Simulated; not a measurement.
# Ir2Se6, r2SCAN: a self-consistent calculation at fixed positions

Program: an electronic-structure code (development build), plane waves with its own PAW datasets. The cell is a known structure type with other elements put in, at an estimated volume. It was generated, and needn't be a real material.

## Input

Lengths are in Å, energies in eV and positions fractional. Keys for the starting density, mixing and convergence are left out.

```yaml
crystal:
  lattice:
    - [0.0, -3.503315, 5.162946]
    - [2.838898, -2.052754, -5.162946]
    - [4.017494, 2.052754, 5.162946]
  atoms:
    - { symbol: Ir, position: [0.0, 0.0, 0.0] }
    - { symbol: Ir, position: [0.5, 0.5, 0.5] }
    - { symbol: Se, position: [0.417, 0.917, 0.75] }
    - { symbol: Se, position: [0.083, 0.25, 0.75] }
    - { symbol: Se, position: [0.75, 0.583, 0.75] }
    - { symbol: Se, position: [0.583, 0.083, 0.25] }
    - { symbol: Se, position: [0.917, 0.75, 0.25] }
    - { symbol: Se, position: [0.25, 0.417, 0.25] }
kpoints:
  mp_grid: { grid: [4, 4, 3], shift: [0.0, 0.0, 0.0] }
magnetization:
  spin_polarized: false
scf:
  occupations: { method: methfessel_paxton, width: 0.0216 }
  lower_state_search: "off"
hamiltonian:
  pseudopotentials: { kind: paw }
  xc: r2scan
basis:
  ecutwfc: 500
```

## Result

- Free energy: -56765.6148 eV per cell, -7095.7019 eV per atom (its zero depends on the PAW datasets)
- Energy extrapolated to zero smearing: -56765.6148 eV per cell
- Valence electrons: 130
- k-points at the start of the run: 17
- Spin: not polarised

Electrons near each atom are the smooth valence density's integral over a sphere (radii in Å: Ir 1.40, Se 1.40). The spheres may overlap, only waves up to 11 Å⁻¹ are summed, and the values aren't ionic charges.

| Atom | Electrons |
|---|---|
| Ir 1 | 15.95 |
| Ir 2 | 15.95 |
| Se 3 | 14.81 |
| Se 4 | 14.81 |
| Se 5 | 14.81 |
| Se 6 | 14.81 |
| Se 7 | 14.81 |
| Se 8 | 14.81 |

Long-wave Fourier components of the smooth valence density, as its integral over the cell times exp(-iG·r), in electrons:

| h k l | d, Å | Re | Im |
|---|---|---|---|
| 1 -1 0 | 4.598 | 26.3 | 0.00 |
| 0 1 -1 | 4.598 | 26.3 | 0.00 |
| 1 0 1 | 4.598 | 26.3 | 0.00 |
| 0 1 1 | 3.400 | 22.2 | 0.00 |
| 1 0 -1 | 3.400 | 22.2 | 0.00 |
| 1 -1 2 | 3.400 | 22.2 | 0.00 |
| 1 1 0 | 3.120 | -12.6 | 0.00 |
| 1 -2 1 | 3.120 | -12.6 | 0.00 |
| 2 -1 1 | 3.120 | -12.6 | 0.00 |
| 0 0 2 | 2.917 | -44.5 | 0.00 |
| 1 -2 0 | 2.751 | -52.9 | 0.00 |
| 1 1 1 | 2.751 | 52.9 | 0.00 |
| 1 -2 2 | 2.751 | 52.9 | 0.00 |
| 2 -1 0 | 2.751 | 52.9 | 0.00 |

This state isn't known to be the ground state.
